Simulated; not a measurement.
# Rh2As4, PBEsol: a self-consistent calculation at fixed positions

Program: an electronic-structure code (development build), plane waves with its own PAW datasets. The cell is a known structure type with other elements put in, at an estimated volume. It was generated, and needn't be a real material.

## Input

Lengths are in Å, energies in eV and positions fractional. Keys for the starting density, mixing and convergence are left out.

```yaml
crystal:
  lattice:
    - [5.453251, 0.0, 0.0]
    - [0.0, 6.21228, 0.0]
    - [0.0, 0.0, 2.982364]
  atoms:
    - { symbol: Rh, position: [0.0, 0.0, 0.0] }
    - { symbol: Rh, position: [0.5, 0.5, 0.5] }
    - { symbol: As, position: [0.17, 0.3666, 0.0] }
    - { symbol: As, position: [0.83, 0.6334, 0.0] }
    - { symbol: As, position: [0.67, 0.1334, 0.5] }
    - { symbol: As, position: [0.33, 0.8666, 0.5] }
kpoints:
  mp_grid: { grid: [4, 3, 6], shift: [0.5, 0.5, 0.0] }
magnetization:
  spin_polarized: false
scf:
  occupations: { method: fermi_dirac }
  lower_state_search: "off"
hamiltonian:
  pseudopotentials: { kind: paw }
  xc: pbesol
basis:
  ecutwfc: 420
```

## Result

- Free energy: -31932.3655 eV per cell, -5322.0609 eV per atom (its zero depends on the PAW datasets)
- Energy extrapolated to zero smearing: -31932.3302 eV per cell
- Valence electrons: 94
- k-points at the start of the run: 16
- Spin: not polarised

Electrons near each atom are the smooth valence density's integral over a sphere (radii in Å: Rh 1.40, As 1.40). The spheres may overlap, only waves up to 11 Å⁻¹ are summed, and the values aren't ionic charges.

| Atom | Electrons |
|---|---|
| Rh 1 | 16.60 |
| Rh 2 | 16.60 |
| As 3 | 14.22 |
| As 4 | 14.22 |
| As 5 | 14.22 |
| As 6 | 14.22 |

Long-wave Fourier components of the smooth valence density, as the integral over the cell of the density times exp(-iG·r), in electrons:

| h k l | d, Å | Re | Im |
|---|---|---|---|
| 1 1 0 | 4.098 | 11.0 | 0.00 |
| 1 -1 0 | 4.098 | 11.0 | 0.00 |
| 0 2 0 | 3.106 | 17.7 | 0.00 |
| 2 0 0 | 2.727 | -0.44 | 0.00 |
| 1 2 0 | 2.699 | 32.3 | 0.00 |
| 1 -2 0 | 2.699 | -32.3 | 0.00 |
| 0 1 1 | 2.689 | -5.49 | 0.00 |
| 0 1 -1 | 2.689 | -5.49 | 0.00 |
| 1 0 1 | 2.617 | 36.4 | 0.00 |
| 1 0 -1 | 2.617 | 36.4 | 0.00 |
| 2 1 0 | 2.497 | -22.0 | 0.00 |
| 2 -1 0 | 2.497 | 22.0 | 0.00 |
| 1 1 1 | 2.411 | -22.1 | 0.00 |
| 1 1 -1 | 2.411 | -22.1 | 0.00 |

This state isn't known to be the ground state.
